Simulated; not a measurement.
# VB, PBE: a self-consistent calculation at fixed positions

Program: an electronic-structure code (development build), plane waves with its own PAW datasets. The cell is a known structure type with other elements put in, at an estimated volume. It was generated, and needn't be a real material.

## Input

Lengths are in Å, energies in eV and positions fractional. Keys for the starting density, mixing and convergence are left out.

```yaml
crystal:
  lattice:
    - [0.0, 2.122318, 2.122318]
    - [2.122318, 0.0, 2.122318]
    - [2.122318, 2.122318, 0.0]
  atoms:
    - { symbol: V, position: [0.0, 0.0, 0.0] }
    - { symbol: B, position: [0.5, 0.5, 0.5] }
kpoints:
  mp_grid: { grid: [7, 7, 7], shift: [0.0, 0.0, 0.0] }
magnetization:
  spin_polarized: false
scf:
  occupations: { method: cold, width: 0.0108 }
  lower_state_search: "off"
hamiltonian:
  pseudopotentials: { kind: paw }
  xc: pbe
basis:
  ecutwfc: 420
```

## Result

- Free energy: -3069.1865 eV per cell, -1534.5932 eV per atom (its zero depends on the PAW datasets)
- Energy extrapolated to zero smearing: -3069.1865 eV per cell
- Valence electrons: 16
- k-points at the start of the run: 20
- Spin: not polarised

Electrons near each atom are the smooth valence density's integral over a sphere (radii in Å: V 1.40, B 1.15). The spheres may overlap, only waves up to 11 Å⁻¹ are summed, and the values aren't ionic charges.

| Atom | Electrons |
|---|---|
| V 1 | 12.91 |
| B 2 | 3.21 |

Long-wave Fourier components of the smooth valence density, as the integral over the cell of the density times exp(-iG·r), in electrons:

| h k l | d, Å | Re | Im |
|---|---|---|---|
| 0 0 1 | 2.451 | 6.05 | 0.00 |
| 0 1 0 | 2.451 | 6.05 | 0.00 |
| 1 0 0 | 2.451 | 6.05 | 0.00 |
| 1 1 1 | 2.451 | 6.05 | 0.00 |
| 0 1 1 | 2.122 | 6.69 | 0.00 |
| 1 0 1 | 2.122 | 6.69 | 0.00 |
| 1 1 0 | 2.122 | 6.69 | 0.00 |
| 0 1 -1 | 1.501 | 3.78 | 0.00 |
| 1 0 -1 | 1.501 | 3.78 | 0.00 |
| 1 1 2 | 1.501 | 3.78 | 0.00 |
| 1 2 1 | 1.501 | 3.78 | 0.00 |
| 1 -1 0 | 1.501 | 3.78 | 0.00 |
| 2 1 1 | 1.501 | 3.78 | 0.00 |
| 0 1 2 | 1.280 | 2.73 | 0.00 |

This state isn't known to be the ground state.
